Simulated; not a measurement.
# Ag2SnLi, PBE: a self-consistent calculation at fixed positions

Program: an electronic-structure code (development build), plane waves with its own PAW datasets. The cell is strained, with displaced atoms. It was generated, and needn't be a real material.

## Input

Lengths are in Å, energies in eV and positions fractional. Keys for the starting density, mixing and convergence are left out.

```yaml
crystal:
  lattice:
    - [0.008085, 3.247019, 3.255824]
    - [3.212118, 0.02667, 3.237238]
    - [3.240641, 3.256956, -0.001853]
  atoms:
    - { symbol: Ag, position: [0.23864, 0.256898, 0.259014] }
    - { symbol: Ag, position: [0.738854, 0.755706, 0.754289] }
    - { symbol: Sn, position: [0.502963, 0.523539, 0.477297] }
    - { symbol: Li, position: [0.995227, 0.001613, 0.990414] }
kpoints:
  mp_grid: { grid: [5, 5, 5], shift: [0.0, 0.5, 0.5] }
magnetization:
  spin_polarized: false
scf:
  occupations: { method: fermi_dirac }
  lower_state_search: "off"
hamiltonian:
  pseudopotentials: { kind: paw }
  xc: pbe
basis:
  ecutwfc: 420
```

## Result

- Free energy: -21410.7191 eV per cell, -5352.6798 eV per atom (its zero depends on the PAW datasets)
- Energy extrapolated to zero smearing: -21410.7024 eV per cell
- Valence electrons: 55
- k-points at the start of the run: 63
- Spin: not polarised

Electrons near each atom are the smooth valence density's integral over a sphere (radii in Å: Ag 1.40, Sn 1.40, Li 1.40). The spheres may overlap, only waves up to 11 Å⁻¹ are summed, and the values aren't ionic charges.

| Atom | Electrons |
|---|---|
| Ag 1 | 18.17 |
| Ag 2 | 18.16 |
| Sn 3 | 12.40 |
| Li 4 | 2.81 |

Long-wave Fourier components of the smooth valence density, as the integral over the cell of the density times exp(-iG·r), in electrons:

| h k l | d, Å | Re | Im |
|---|---|---|---|
| 0 0 1 | 3.752 | -7.87 | -1.22 |
| 1 1 1 | 3.749 | -7.02 | 0.40 |
| 1 0 0 | 3.737 | -7.50 | 0.24 |
| 0 1 0 | 3.708 | -7.48 | 1.39 |
| 1 1 0 | 3.247 | -16.1 | -2.24 |
| 1 0 1 | 3.239 | -16.0 | 0.49 |
| 0 1 1 | 3.222 | -15.8 | 2.22 |
| 2 1 1 | 2.299 | 27.5 | 1.10 |
| 1 1 2 | 2.297 | 27.4 | -0.09 |
| 1 0 -1 | 2.295 | 27.3 | 1.19 |
| 0 1 -1 | 2.287 | 27.2 | -1.82 |
| 1 2 1 | 2.280 | 27.2 | -1.92 |
| 1 -1 0 | 2.271 | 27.0 | 3.00 |
| 2 1 0 | 1.960 | -3.47 | 1.02 |

This state isn't known to be the ground state.
